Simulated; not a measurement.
# SmBr3Cs, PBE +U with spin-orbit coupling: a self-consistent calculation at fixed positions

Program: an electronic-structure code (development build), plane waves with its own PAW datasets. The cell is a known structure type with other elements put in, at an estimated volume. It was generated, and needn't be a real material.

## Input

Lengths are in Å, energies in eV and positions fractional. Keys for the starting density, mixing and convergence are left out.

```yaml
crystal:
  lattice:
    - [6.2895381, 0.0, 0.0]
    - [0.0, 6.2895381, 0.0]
    - [0.0, 0.0, 6.2895381]
  atoms:
    - { symbol: Sm, position: [0.0, 0.0, 0.0] }
    - { symbol: Br, position: [0.5, 0.0, 0.0] }
    - { symbol: Br, position: [0.0, 0.5, 0.0] }
    - { symbol: Br, position: [0.0, 0.0, 0.5] }
    - { symbol: Cs, position: [0.5, 0.5, 0.5] }
kpoints:
  mp_grid: { grid: [3, 3, 3], shift: [0.5, 0.5, 0.5] }
magnetization:
  noncollinear: true
  spin_orbit: true
scf:
  occupations: { method: gaussian, width: 0.0538 }
hamiltonian:
  pseudopotentials: { kind: paw_fr }
  xc: pbe
  hubbard:
    projectors: all-electron-ortho-atomic
    sites: [{ species: Sm, l: f, u_eff: 3.58 }]
basis:
  ecutwfc: 420
```

## Result

- Free energy: -22283.6316 eV per cell, -4456.7263 eV per atom (its zero depends on the PAW datasets)
- Energy extrapolated to zero smearing: -22283.6316 eV per cell
- Valence electrons: 46
- k-points at the start of the run: 4
- Spin: spinor wavefunctions, with every site's spin moment under 0.01 μB

Electrons near each atom are the smooth valence density's integral over a sphere (radii in Å: Sm 1.40, Br 1.40, Cs 1.40). The spheres may overlap, only waves up to 11 Å⁻¹ are summed, and the values aren't ionic charges.

| Atom | Electrons |
|---|---|
| Sm 1 | 13.70 |
| Br 2 | 6.07 |
| Br 3 | 6.07 |
| Br 4 | 6.07 |
| Cs 5 | 6.66 |

Eigenvalues of the Hubbard occupation matrices (spin and orbital together):

- Sm 1 4f: 0.00 0.00 0.00 0.00 0.00 0.00 0.00 0.00 0.99 0.99 0.99 0.99 0.99 0.99

Long-wave Fourier components of the smooth valence density, as its integral over the cell times exp(-iG·r), in electrons:

| h k l | d, Å | Re | Im |
|---|---|---|---|
| 0 0 1 | 6.290 | 12.6 | 0.00 |
| 0 1 0 | 6.290 | 12.6 | 0.00 |
| 1 0 0 | 6.290 | 12.6 | 0.00 |
| 0 1 1 | 4.447 | 11.9 | 0.00 |
| 0 1 -1 | 4.447 | 11.9 | 0.00 |
| 1 0 1 | 4.447 | 11.9 | 0.00 |
| 1 0 -1 | 4.447 | 11.9 | 0.00 |
| 1 1 0 | 4.447 | 11.9 | 0.00 |
| 1 -1 0 | 4.447 | 11.9 | 0.00 |
| 1 1 1 | 3.631 | -5.50 | 0.00 |
| 1 1 -1 | 3.631 | -5.50 | 0.00 |
| 1 -1 1 | 3.631 | -5.50 | 0.00 |
| 1 -1 -1 | 3.631 | -5.50 | 0.00 |
| 0 0 2 | 3.145 | 22.0 | 0.00 |

A later search on this cell and these settings reached a lower state, so the state above isn't the ground state. An open f shell has many self-consistent states, and a run often ends in a higher one.
